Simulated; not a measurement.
# V2F4, r2SCAN: a self-consistent calculation at fixed positions

Program: an electronic-structure code (development build), plane waves with its own PAW datasets. The cell is a known structure type with other elements put in, at an estimated volume. It was generated, and needn't be a real material.

## Input

Lengths are in Å, energies in eV and positions fractional. Keys for the starting density, mixing and convergence are left out.

```yaml
crystal:
  lattice:
    - [4.82145821, 0.0, 0.0]
    - [0.0, 4.82145821, 0.0]
    - [0.0, 0.0, 3.16939364]
  atoms:
    - { symbol: V, position: [0.0, 0.0, 0.0], spin: -2.0 }
    - { symbol: V, position: [0.5, 0.5, 0.5], spin: -2.0 }
    - { symbol: F, position: [0.304, 0.304, 0.0] }
    - { symbol: F, position: [0.696, 0.696, 0.0] }
    - { symbol: F, position: [0.804, 0.196, 0.5] }
    - { symbol: F, position: [0.196, 0.804, 0.5] }
kpoints:
  mp_grid: { grid: [4, 4, 6], shift: [0.5, 0.5, 0.5] }
magnetization:
  spin_polarized: true
scf:
  occupations: { method: fermi_dirac, width: 0.0199 }
hamiltonian:
  pseudopotentials: { kind: paw }
  xc: r2scan
basis:
  ecutwfc: 500
```

## Result

- Free energy: -9079.7714 eV per cell, -1513.2952 eV per atom (its zero depends on the PAW datasets)
- Valence electrons: 54
- Spin: collinear
- Total spin moment of the cell: about -6.0 μB

Electrons near each atom are the smooth valence density's integral over a sphere (radii in Å: V 1.40, F 0.96). The spheres may overlap, only waves up to 11 Å⁻¹ are summed, and the values aren't ionic charges. The spin moments are the program's own, from other spheres that don't overlap.

| Atom | Electrons | Spin moment, μB |
|---|---|---|
| V 1 | 12.29 | -2.28 |
| V 2 | 12.29 | -2.28 |
| F 3 | 6.79 | -0.04 |
| F 4 | 6.79 | -0.04 |
| F 5 | 6.79 | -0.04 |
| F 6 | 6.79 | -0.04 |

Long-wave Fourier components of the smooth valence density, as its integral over the cell times exp(-iG·r), in electrons:

| h k l | d, Å | Re | Im |
|---|---|---|---|
| 1 1 0 | 3.409 | 20.6 | 0.00 |
| 1 -1 0 | 3.409 | 20.6 | 0.00 |
| 0 1 1 | 2.648 | 8.57 | 0.00 |
| 0 1 -1 | 2.648 | 8.57 | 0.00 |
| 1 0 1 | 2.648 | 8.57 | 0.00 |
| 1 0 -1 | 2.648 | 8.57 | 0.00 |
| 0 2 0 | 2.411 | -0.59 | 0.00 |
| 2 0 0 | 2.411 | -0.59 | 0.00 |
| 1 1 1 | 2.321 | -16.5 | 0.00 |
| 1 1 -1 | 2.321 | -16.5 | 0.00 |
| 1 -1 1 | 2.321 | 16.5 | 0.00 |
| 1 -1 -1 | 2.321 | 16.5 | 0.00 |
| 1 2 0 | 2.156 | 10.3 | 0.00 |
| 1 -2 0 | 2.156 | -10.3 | 0.00 |

This state isn't known to be the ground state.
